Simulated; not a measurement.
# In4Ce2As4, PBE: a self-consistent calculation at fixed positions

Program: an electronic-structure code (development build), plane waves with its own PAW datasets. The cell is a known structure type with other elements put in, then strained and with its atoms displaced. It was generated, and needn't be a real material.

## Input

Lengths are in Å, energies in eV and positions fractional. Keys for the starting density, mixing and convergence are left out.

```yaml
crystal:
  lattice:
    - [2.121927, 3.73084, -0.00873]
    - [-2.148223, 3.746022, -0.067564]
    - [0.252353, -0.188936, 18.489599]
  atoms:
    - { symbol: In, position: [0.30991, 0.330073, 0.169727] }
    - { symbol: In, position: [0.639654, 0.675222, 0.672704] }
    - { symbol: In, position: [0.274039, 0.376685, 0.327881] }
    - { symbol: In, position: [0.655163, 0.619973, 0.816264] }
    - { symbol: Ce, position: [0.025125, 0.998747, 0.003844] }
    - { symbol: Ce, position: [0.987942, 0.01158, 0.496036] }
    - { symbol: As, position: [0.285663, 0.363316, 0.608595] }
    - { symbol: As, position: [0.652527, 0.712783, 0.107912] }
    - { symbol: As, position: [0.341144, 0.330604, 0.89897] }
    - { symbol: As, position: [0.676655, 0.679954, 0.392241] }
kpoints:
  mp_grid: { grid: [5, 5, 1], shift: [0.5, 0.5, 0.0] }
magnetization:
  spin_polarized: false
scf:
  occupations: { method: fermi_dirac }
  lower_state_search: "off"
hamiltonian:
  pseudopotentials: { kind: paw }
  xc: pbe
basis:
  ecutwfc: 420
```

## Result

- Free energy: -54971.3411 eV per cell, -5497.1341 eV per atom (its zero depends on the PAW datasets)
- Energy extrapolated to zero smearing: -54970.9536 eV per cell
- Valence electrons: 136
- k-points at the start of the run: 13
- Spin: not polarised

Electrons near each atom are the smooth valence density's integral over a sphere (radii in Å: In 1.40, Ce 1.40, As 1.40). The spheres may overlap, only waves up to 11 Å⁻¹ are summed, and the values aren't ionic charges.

| Atom | Electrons |
|---|---|
| In 1 | 11.47 |
| In 2 | 11.49 |
| In 3 | 11.45 |
| In 4 | 11.40 |
| Ce 5 | 9.29 |
| Ce 6 | 9.28 |
| As 7 | 14.07 |
| As 8 | 14.15 |
| As 9 | 14.01 |
| As 10 | 14.14 |

Long-wave Fourier components of the smooth valence density, as its integral over the cell times exp(-iG·r), in electrons:

| h k l | d, Å | Re | Im |
|---|---|---|---|
| 0 0 1 | 18.482 | -0.20 | -0.50 |
| 0 0 2 | 9.241 | 6.37 | -1.55 |
| 0 0 3 | 6.160 | 2.19 | -3.74 |
| 0 0 4 | 4.620 | -41.7 | 1.30 |
| 1 1 0 | 3.738 | -30.5 | -1.98 |
| 0 1 0 | 3.718 | -29.4 | 2.45 |
| 1 0 0 | 3.696 | -23.5 | -4.50 |
| 0 0 5 | 3.696 | 0.96 | 3.52 |
| 1 1 -1 | 3.678 | -3.45 | -5.95 |
| 0 1 -1 | 3.669 | 3.21 | 1.41 |
| 1 1 1 | 3.649 | 5.94 | 7.02 |
| 1 0 1 | 3.634 | -7.11 | -5.00 |
| 0 1 1 | 3.621 | 3.28 | -5.92 |
| 1 0 -1 | 3.615 | -1.91 | 2.45 |

This state isn't known to be the ground state.
